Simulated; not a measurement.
# GdPd2Al3, a composed functional: a self-consistent calculation at fixed positions

Program: an electronic-structure code (development build), plane waves with its own PAW datasets. The cell is strained, with displaced atoms. It was generated, and needn't be a real material.

## Input

Lengths are in Å, energies in eV and positions fractional. Keys for the starting density, mixing and convergence are left out.

```yaml
crystal:
  lattice:
    - [5.419575, -0.010927, 0.0174]
    - [-2.719251, 4.696121, 0.001305]
    - [0.013533, 0.008985, 4.249659]
  atoms:
    - { symbol: Gd, position: [0.003028, 0.999613, 0.017499], spin: 7.0 }
    - { symbol: Pd, position: [0.341035, 0.657965, 0.008204], spin: 1.0 }
    - { symbol: Pd, position: [0.648581, 0.337155, 0.001347], spin: 1.0 }
    - { symbol: Al, position: [0.529097, 0.036013, 0.495276] }
    - { symbol: Al, position: [0.498472, 0.477425, 0.484203] }
    - { symbol: Al, position: [0.018375, 0.519103, 0.52224] }
kpoints:
  mp_grid: { grid: [2, 2, 3], shift: [0, 0, 0] }
magnetization:
  spin_polarized: true
scf:
  occupations: { method: fermi_dirac, width: 0.0913 }
hamiltonian:
  pseudopotentials: { kind: paw }
  xc:
    exchange: pbe
    correlation: pbe
    exx: { coeff: 0.14, omega: 0.196 }
basis:
  ecutwfc: 420
```

## Result

The hybrid ran on the mesh above. Its free energy and density were then corrected to a 4×4×4 mesh, by adding the change that a PBE run showed between the two meshes.

- Free energy: -24900.3194 eV per cell, -4150.0532 eV per atom (its zero depends on the PAW datasets)
- Valence electrons: 63
- k-points at the start of the run: 8
- Spin: collinear
- Total spin moment of the cell: about 7.2 μB

Electrons near each atom are the smooth valence density's integral over a sphere (radii in Å: Gd 1.40, Pd 1.40, Al 1.40). The spheres may overlap, only waves up to 11 Å⁻¹ are summed, and the values aren't ionic charges. The spin moments are the program's own, from other spheres that don't overlap.

| Atom | Electrons | Spin moment, μB |
|---|---|---|
| Gd 1 | 15.61 | 7.04 |
| Pd 2 | 17.46 | -0.02 |
| Pd 3 | 17.55 | -0.03 |
| Al 4 | 2.29 | -0.01 |
| Al 5 | 2.38 | -0.01 |
| Al 6 | 2.23 | -0.01 |

Long-wave Fourier components of the smooth valence density, as its integral over the cell times exp(-iG·r), in electrons:

| h k l | d, Å | Re | Im |
|---|---|---|---|
| 1 -1 0 | 4.701 | 0.57 | -0.80 |
| 0 1 0 | 4.691 | -3.66 | -0.63 |
| 1 0 0 | 4.684 | -4.67 | -0.73 |
| 0 0 1 | 4.250 | 37.9 | -2.31 |
| 1 0 1 | 3.159 | -2.91 | -1.31 |
| 1 -1 1 | 3.158 | 2.26 | -1.29 |
| 0 1 1 | 3.156 | -1.20 | -0.82 |
| 1 -1 -1 | 3.147 | 1.36 | 0.75 |
| 0 1 -1 | 3.143 | -2.04 | 0.83 |
| 1 0 -1 | 3.135 | -2.01 | -0.09 |
| 1 -2 0 | 2.713 | 30.2 | -0.17 |
| 2 -1 0 | 2.710 | 30.0 | 0.74 |
| 1 1 0 | 2.704 | 30.3 | 1.13 |
| 2 -2 0 | 2.350 | -4.56 | -0.81 |

This state isn't known to be the ground state.
